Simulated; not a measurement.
# Fe2W2O6, a composed functional: a self-consistent calculation at fixed positions

Program: an electronic-structure code (development build), plane waves with its own PAW datasets. The cell is a known structure type with other elements put in, at an estimated volume. It was generated, and needn't be a real material.

## Input

Lengths are in Å, energies in eV and positions fractional. Keys for the starting density, mixing and convergence are left out.

```yaml
crystal:
  lattice:
    - [2.573255, 4.457004, 0.0]
    - [-2.573255, 4.457004, 0.0]
    - [-2.573255, 1.485665, 4.748789]
  atoms:
    - { symbol: Fe, position: [0.35537, 0.28926, 0.06611] }
    - { symbol: Fe, position: [0.64463, 0.71074, 0.93389] }
    - { symbol: W, position: [0.1464, 0.7072, 0.4392] }
    - { symbol: W, position: [0.8536, 0.2928, 0.5608] }
    - { symbol: O, position: [0.56249, 0.21577, 0.73518] }
    - { symbol: O, position: [0.22174, 0.82731, 0.73518] }
    - { symbol: O, position: [0.95095, 0.48656, 0.73518] }
    - { symbol: O, position: [0.43751, 0.78423, 0.26482] }
    - { symbol: O, position: [0.77826, 0.17269, 0.26482] }
    - { symbol: O, position: [0.04905, 0.51344, 0.26482] }
kpoints:
  mp_grid: { grid: [4, 5, 4], shift: [0.0, 0.5, 0.0] }
magnetization:
  spin_polarized: false
scf:
  occupations: { method: fermi_dirac, width: 0.1446 }
  lower_state_search: "off"
hamiltonian:
  pseudopotentials: { kind: paw }
  xc: { exchange: r2scan, correlation: pbesol }
basis:
  ecutwfc: 500
```

## Result

- Free energy: -33215.9981 eV per cell, -3321.5998 eV per atom (its zero depends on the PAW datasets)
- Energy extrapolated to zero smearing: -33215.7293 eV per cell
- Valence electrons: 96
- k-points at the start of the run: 42
- Spin: not polarised

Electrons near each atom are the smooth valence density's integral over a sphere (radii in Å: Fe 1.40, W 1.40, O 0.95). The spheres may overlap, only waves up to 11 Å⁻¹ are summed, and the values aren't ionic charges.

| Atom | Electrons |
|---|---|
| Fe 1 | 15.51 |
| Fe 2 | 15.51 |
| W 3 | 13.24 |
| W 4 | 13.24 |
| O 5 | 5.84 |
| O 6 | 5.84 |
| O 7 | 5.84 |
| O 8 | 5.84 |
| O 9 | 5.84 |
| O 10 | 5.84 |

Long-wave Fourier components of the smooth valence density, as its integral over the cell times exp(-iG·r), in electrons:

| h k l | d, Å | Re | Im |
|---|---|---|---|
| 0 0 1 | 4.749 | 2.90 | 0.00 |
| 0 1 1 | 4.254 | -2.43 | 0.00 |
| 1 1 0 | 4.254 | -2.43 | 0.00 |
| 1 0 0 | 4.254 | -2.43 | 0.00 |
| 0 1 0 | 3.778 | -14.1 | 0.00 |
| 1 1 1 | 3.778 | -14.1 | 0.00 |
| 1 0 -1 | 3.778 | -14.1 | 0.00 |
| 0 1 2 | 2.782 | -28.3 | 0.00 |
| 1 0 1 | 2.782 | -28.3 | 0.00 |
| 1 1 -1 | 2.782 | -28.3 | 0.00 |
| 1 2 1 | 2.573 | 21.4 | 0.00 |
| 1 -1 -1 | 2.573 | 21.4 | 0.00 |
| 2 1 0 | 2.573 | 21.4 | 0.00 |
| 0 1 -1 | 2.401 | 0.99 | 0.00 |

This state isn't known to be the ground state.
